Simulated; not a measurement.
# NdCd, a composed functional: a self-consistent calculation at fixed positions

Program: an electronic-structure code (development build), plane waves with its own PAW datasets. The cell is a known structure type with other elements put in, at an estimated volume. It was generated, and needn't be a real material.

## Input

Lengths are in Å, energies in eV and positions fractional. Keys for the starting density, mixing and convergence are left out.

```yaml
crystal:
  lattice:
    - [3.76258586, 0.0, 0.0]
    - [0.0, 3.76258586, 0.0]
    - [0.0, 0.0, 3.87290619]
  atoms:
    - { symbol: Nd, position: [0.5, 0.5, 0.5] }
    - { symbol: Cd, position: [0.0, 0.0, 0.0] }
kpoints:
  mp_grid: { grid: [5, 5, 5], shift: [0.0, 0.0, 0.0] }
magnetization:
  spin_polarized: false
scf:
  occupations: { method: tetrahedron }
  lower_state_search: "off"
hamiltonian:
  pseudopotentials: { kind: paw }
  xc:
    exchange: { pbe: { weight: 1.0, kappa: 0.705, mu: 0.1657 } }
    correlation: lda
basis:
  ecutwfc: 420
```

## Result

- Free energy: -15601.4126 eV per cell, -7800.7063 eV per atom (its zero depends on the PAW datasets)
- Valence electrons: 34
- k-points at the start of the run: 18
- Spin: not polarised

Electrons near each atom are the smooth valence density's integral over a sphere (radii in Å: Nd 1.40, Cd 1.40). The spheres may overlap, only waves up to 11 Å⁻¹ are summed, and the values aren't ionic charges.

| Atom | Electrons |
|---|---|
| Nd 1 | 11.56 |
| Cd 2 | 18.88 |

Long-wave Fourier components of the smooth valence density, as the integral over the cell of the density times exp(-iG·r), in electrons:

| h k l | d, Å | Re | Im |
|---|---|---|---|
| 0 0 1 | 3.873 | 7.05 | 0.00 |
| 0 1 0 | 3.763 | 7.07 | 0.00 |
| 1 0 0 | 3.763 | 7.07 | 0.00 |
| 0 1 1 | 2.699 | 18.1 | 0.00 |
| 0 1 -1 | 2.699 | 18.1 | 0.00 |
| 1 0 1 | 2.699 | 18.1 | 0.00 |
| 1 0 -1 | 2.699 | 18.1 | 0.00 |
| 1 1 0 | 2.660 | 17.9 | 0.00 |
| 1 -1 0 | 2.660 | 17.9 | 0.00 |
| 1 1 1 | 2.193 | 6.10 | 0.00 |
| 1 1 -1 | 2.193 | 6.10 | 0.00 |
| 1 -1 1 | 2.193 | 6.10 | 0.00 |
| 1 -1 -1 | 2.193 | 6.10 | 0.00 |
| 0 0 2 | 1.937 | 11.8 | 0.00 |

A later search on this cell and these settings reached a state 10 meV per atom lower, so the state above isn't the ground state. Spin polarisation was switched off, and a magnetic state may lie much lower.
